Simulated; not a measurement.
# H8N4Ca4, r2SCAN: a self-consistent calculation at fixed positions

Program: an electronic-structure code (development build), plane waves with its own PAW datasets. The cell is a known structure type with other elements put in, at an estimated volume. It was generated, and needn't be a real material.

## Input

Lengths are in Å, energies in eV and positions fractional. Keys for the starting density, mixing and convergence are left out.

```yaml
crystal:
  lattice:
    - [-4.683797, 0.0, 4.219028]
    - [4.683797, 0.0, 4.219028]
    - [0.0, 5.472542, 4.219028]
  atoms:
    - { symbol: H, position: [0.332, 0.412, 0.886] }
    - { symbol: H, position: [0.298, 0.218, 0.114] }
    - { symbol: H, position: [0.588, 0.668, 0.114] }
    - { symbol: H, position: [0.782, 0.702, 0.886] }
    - { symbol: H, position: [0.418, 0.838, 0.614] }
    - { symbol: H, position: [0.452, 0.032, 0.386] }
    - { symbol: H, position: [0.162, 0.582, 0.386] }
    - { symbol: H, position: [0.968, 0.548, 0.614] }
    - { symbol: "N", position: [0.2365, 0.2365, 0.0] }
    - { symbol: "N", position: [0.7635, 0.7635, 0.0] }
    - { symbol: "N", position: [0.5135, 0.0135, 0.5] }
    - { symbol: "N", position: [0.9865, 0.4865, 0.5] }
    - { symbol: Ca, position: [0.8548, 0.8548, 0.2904] }
    - { symbol: Ca, position: [0.1452, 0.1452, 0.7096] }
    - { symbol: Ca, position: [0.8952, 0.3952, 0.2096] }
    - { symbol: Ca, position: [0.6048, 0.1048, 0.7904] }
kpoints:
  mp_grid: { grid: [4, 4, 4], shift: [0.5, 0.5, 0.5] }
magnetization:
  spin_polarized: false
scf:
  occupations: { method: gaussian, width: 0.2612 }
  lower_state_search: "off"
hamiltonian:
  pseudopotentials: { kind: paw }
  xc: r2scan
basis:
  ecutwfc: 500
```

## Result

- Free energy: -8958.9674 eV per cell, -559.9355 eV per atom (its zero depends on the PAW datasets)
- Energy extrapolated to zero smearing: -8958.8352 eV per cell
- Valence electrons: 68
- k-points at the start of the run: 15
- Spin: not polarised

Electrons near each atom are the smooth valence density's integral over a sphere (radii in Å: H 0.66, N 1.02, Ca 1.40). The spheres may overlap, only waves up to 11 Å⁻¹ are summed, and the values aren't ionic charges.

| Atom | Electrons |
|---|---|
| H 1 | 1.03 |
| H 2 | 1.03 |
| H 3 | 1.03 |
| H 4 | 1.03 |
| H 5 | 1.03 |
| H 6 | 1.03 |
| H 7 | 1.03 |
| H 8 | 1.03 |
| N 9 | 5.36 |
| N 10 | 5.36 |
| N 11 | 5.36 |
| N 12 | 5.36 |
| Ca 13 | 8.45 |
| Ca 14 | 8.45 |
| Ca 15 | 8.45 |
| Ca 16 | 8.45 |

Long-wave Fourier components of the smooth valence density, as its integral over the cell times exp(-iG·r), in electrons:

| h k l | d, Å | Re | Im |
|---|---|---|---|
| 0 1 0 | 5.440 | 9.12 | -9.12 |
| 0 1 1 | 5.440 | 9.12 | 9.12 |
| 1 0 0 | 5.440 | 9.12 | 9.12 |
| 1 0 1 | 5.440 | 9.12 | -9.12 |
| 1 -1 1 | 3.558 | 12.8 | 0.00 |
| 1 -1 -1 | 3.558 | 12.8 | 0.00 |
| 1 1 0 | 3.341 | -23.6 | 0.00 |
| 1 1 2 | 3.341 | -23.6 | 0.00 |
| 0 1 2 | 3.153 | -10.1 | 10.1 |
| 0 1 -1 | 3.153 | -10.1 | -10.1 |
| 1 0 2 | 3.153 | -10.1 | -10.1 |
| 1 0 -1 | 3.153 | -10.1 | 10.1 |
| 0 2 1 | 3.135 | 5.66 | 0.00 |
| 2 0 1 | 3.135 | 5.66 | 0.00 |

This state isn't known to be the ground state.
